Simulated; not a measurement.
# AgO2Cu, r2SCAN: a self-consistent calculation at fixed positions

Program: an electronic-structure code (development build), plane waves with its own PAW datasets. The cell is strained, with displaced atoms. It was generated, and needn't be a real material.

## Input

Lengths are in Å, energies in eV and positions fractional. Keys for the starting density, mixing and convergence are left out.

```yaml
crystal:
  lattice:
    - [3.040269, -0.022251, -0.012832]
    - [-1.539405, 2.642146, 0.032728]
    - [-1.552721, 0.950078, 6.200492]
  atoms:
    - { symbol: Ag, position: [0.044166, 0.076811, 0.000799] }
    - { symbol: O, position: [0.071407, 0.8431, 0.327987] }
    - { symbol: O, position: [0.807374, 0.00392, 0.686855] }
    - { symbol: Cu, position: [0.513546, 0.501714, 0.527995] }
kpoints:
  mp_grid: { grid: [7, 7, 3], shift: [0.0, 0.0, 0.5] }
magnetization:
  spin_polarized: true
scf:
  occupations: { method: fermi_dirac }
hamiltonian:
  pseudopotentials: { kind: paw }
  xc: r2scan
basis:
  ecutwfc: 500
```

## Result

- Free energy: -15368.3148 eV per cell, -3842.0787 eV per atom (its zero depends on the PAW datasets)
- Energy extrapolated to zero smearing: -15368.3010 eV per cell
- Valence electrons: 50
- k-points at the start of the run: 74
- Spin: collinear
- Total spin moment of the cell: about 1.9 μB

Electrons near each atom are the smooth valence density's integral over a sphere (radii in Å: Ag 1.40, O 0.95, Cu 1.40). The spheres may overlap, only waves up to 11 Å⁻¹ are summed, and the values aren't ionic charges. The spin moments are the program's own, from other spheres that don't overlap.

| Atom | Electrons | Spin moment, μB |
|---|---|---|
| Ag 1 | 18.20 | 0.08 |
| O 2 | 5.57 | 0.52 |
| O 3 | 5.72 | 0.36 |
| Cu 4 | 18.97 | 0.87 |

Long-wave Fourier components of the smooth valence density, as the integral over the cell of the density times exp(-iG·r), in electrons:

| h k l | d, Å | Re | Im |
|---|---|---|---|
| 0 0 1 | 6.184 | -5.09 | 3.19 |
| 0 0 2 | 3.092 | 20.8 | -4.61 |
| 1 -1 -1 | 2.629 | 3.91 | 0.63 |
| 0 1 0 | 2.597 | 2.72 | -1.83 |
| 1 0 0 | 2.591 | 2.40 | 0.10 |
| 0 1 1 | 2.544 | 23.2 | -7.35 |
| 1 -1 0 | 2.535 | 25.7 | 1.09 |
| 1 0 -1 | 2.516 | 26.2 | -0.54 |
| 1 -1 -2 | 2.317 | 15.5 | 5.62 |
| 1 0 1 | 2.281 | 15.1 | -8.18 |
| 0 1 -1 | 2.269 | 16.1 | -5.37 |
| 0 1 2 | 2.166 | -8.70 | -2.46 |
| 1 -1 1 | 2.139 | -8.85 | 5.71 |
| 1 0 -2 | 2.135 | -8.42 | -8.52 |

This state isn't known to be the ground state.
